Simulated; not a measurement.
# YBaFe2O5, a composed functional: a self-consistent calculation at fixed positions

Program: an electronic-structure code (development build), plane waves with its own PAW datasets. The cell matches entry 4313212 of the Crystallography Open Database, at 1.027 times its volume per atom.

## Input

Lengths are in Å, energies in eV and positions fractional. Keys for the starting density, mixing and convergence are left out.

```yaml
crystal:
  lattice:
    - [3.96857371, 0.0, 0.0]
    - [0.0, 3.94853551, 0.0]
    - [0.0, 0.0, 7.63304293]
  atoms:
    - { symbol: "Y", position: [0.0, 0.0, 0.5] }
    - { symbol: Ba, position: [0.0, 0.0, 0.0] }
    - { symbol: Fe, position: [0.5, 0.5, 0.26399] }
    - { symbol: Fe, position: [0.5, 0.5, 0.73601] }
    - { symbol: O, position: [0.5, 0.5, 0.0] }
    - { symbol: O, position: [0.5, 0.0, 0.3137] }
    - { symbol: O, position: [0.5, 0.0, 0.6863] }
    - { symbol: O, position: [0.0, 0.5, 0.3127] }
    - { symbol: O, position: [0.0, 0.5, 0.6873] }
kpoints:
  mp_grid: { grid: [5, 5, 3], shift: [0.0, 0.0, 0.0] }
magnetization:
  spin_polarized: false
scf:
  occupations: { method: methfessel_paxton, width: 0.0278 }
  lower_state_search: "off"
hamiltonian:
  pseudopotentials: { kind: paw }
  xc: { exchange: { b88: 0.44, rpbe: 0.56 }, correlation: pbe }
basis:
  ecutwfc: 420
```

## Result

- Free energy: -21646.3432 eV per cell, -2405.1492 eV per atom (its zero depends on the PAW datasets)
- Energy extrapolated to zero smearing: -21646.3434 eV per cell
- Valence electrons: 83
- k-points at the start of the run: 18
- Spin: not polarised

Electrons near each atom are the smooth valence density's integral over a sphere (radii in Å: Y 1.40, Ba 1.40, Fe 1.40, O 0.95). The spheres may overlap, only waves up to 11 Å⁻¹ are summed, and the values aren't ionic charges.

| Atom | Electrons |
|---|---|
| Y 1 | 8.82 |
| Ba 2 | 7.37 |
| Fe 3 | 15.96 |
| Fe 4 | 15.96 |
| O 5 | 5.60 |
| O 6 | 5.66 |
| O 7 | 5.66 |
| O 8 | 5.65 |
| O 9 | 5.65 |

Long-wave Fourier components of the smooth valence density, as the integral over the cell of the density times exp(-iG·r), in electrons:

| h k l | d, Å | Re | Im |
|---|---|---|---|
| 0 0 1 | 7.633 | -7.07 | 0.00 |
| 1 0 0 | 3.969 | -18.9 | 0.00 |
| 0 1 0 | 3.949 | -18.9 | 0.00 |
| 0 0 2 | 3.817 | -22.6 | 0.00 |
| 1 0 1 | 3.521 | -4.47 | 0.00 |
| 1 0 -1 | 3.521 | -4.47 | 0.00 |
| 0 1 1 | 3.507 | -4.58 | 0.00 |
| 0 1 -1 | 3.507 | -4.58 | 0.00 |
| 1 1 0 | 2.799 | 16.7 | 0.00 |
| 1 -1 0 | 2.799 | 16.7 | 0.00 |
| 1 0 2 | 2.751 | 24.6 | 0.00 |
| 1 0 -2 | 2.751 | 24.6 | 0.00 |
| 0 1 2 | 2.744 | 24.7 | 0.00 |
| 0 1 -2 | 2.744 | 24.7 | 0.00 |

This state isn't known to be the ground state. Spin polarisation was switched off, and a magnetic state may lie much lower.
